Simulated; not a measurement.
# Ir3Zr3Sn2Ge, a composed functional: a self-consistent calculation at fixed positions

Program: an electronic-structure code (development build), plane waves with its own PAW datasets. The cell is a crystal's, with a point defect. It was generated, and needn't be a real material.

## Input

Lengths are in Å, energies in eV and positions fractional. Keys for the starting density, mixing and convergence are left out.

```yaml
crystal:
  lattice:
    - [7.204202, 0.054731, 0.024609]
    - [-3.554702, 6.196706, 0.037158]
    - [0.012308, 0.028565, 3.613563]
  atoms:
    - { symbol: Ir, position: [0.000841, 0.991999, 0.464736] }
    - { symbol: Zr, position: [0.604233, 0.965756, 0.491638] }
    - { symbol: Zr, position: [0.390634, 0.375376, 0.466171] }
    - { symbol: Zr, position: [0.009929, 0.62458, 0.528952] }
    - { symbol: Sn, position: [0.288071, 0.994061, 0.998782] }
    - { symbol: Sn, position: [0.740047, 0.74616, 0.970787] }
    - { symbol: Ge, position: [0.998122, 0.268402, 0.058466] }
    - { symbol: Ir, position: [0.330571, 0.670986, 0.016433] }
    - { symbol: Ir, position: [0.650397, 0.325616, 0.987618] }
kpoints:
  mp_grid: { grid: [3, 3, 5], shift: [0.0, 0.0, 0.5] }
magnetization:
  spin_polarized: false
scf:
  occupations: { method: fermi_dirac, width: 0.0862 }
  lower_state_search: "off"
hamiltonian:
  pseudopotentials: { kind: paw }
  xc:
    exchange: { pbe: { weight: 1.0, kappa: 0.992, mu: 0.1339 } }
    correlation: pbe
basis:
  ecutwfc: 420
```

## Result

- Free energy: -63957.4089 eV per cell, -7106.3788 eV per atom (its zero depends on the PAW datasets)
- Energy extrapolated to zero smearing: -63957.3829 eV per cell
- Valence electrons: 129
- k-points at the start of the run: 23
- Spin: not polarised

Electrons near each atom are the smooth valence density's integral over a sphere (radii in Å: Ir 1.40, Zr 1.40, Sn 1.40, Ge 1.40). The spheres may overlap, only waves up to 11 Å⁻¹ are summed, and the values aren't ionic charges.

| Atom | Electrons |
|---|---|
| Ir 1 | 16.38 |
| Zr 2 | 10.19 |
| Zr 3 | 10.09 |
| Zr 4 | 10.13 |
| Sn 5 | 12.79 |
| Sn 6 | 12.73 |
| Ge 7 | 13.07 |
| Ir 8 | 16.26 |
| Ir 9 | 16.12 |

Long-wave Fourier components of the smooth valence density, as its integral over the cell times exp(-iG·r), in electrons:

| h k l | d, Å | Re | Im |
|---|---|---|---|
| 1 0 0 | 6.276 | 2.26 | -1.43 |
| 0 1 0 | 6.223 | 6.91 | 2.70 |
| 1 -1 0 | 6.194 | 3.27 | -0.12 |
| 1 1 0 | 3.619 | 12.1 | -2.86 |
| 0 0 1 | 3.613 | 19.3 | -5.51 |
| 2 -1 0 | 3.602 | 13.0 | 10.9 |
| 1 -2 0 | 3.572 | 14.4 | -2.21 |
| 1 0 1 | 3.150 | -14.8 | -3.49 |
| 0 1 1 | 3.146 | -15.1 | -4.45 |
| 2 0 0 | 3.138 | 4.61 | 1.21 |
| 1 -1 -1 | 3.124 | -18.9 | 3.28 |
| 1 -1 1 | 3.118 | -7.09 | -0.80 |
| 1 0 -1 | 3.113 | -7.37 | 3.53 |
| 0 2 0 | 3.111 | -5.47 | 5.94 |

This state isn't known to be the ground state.
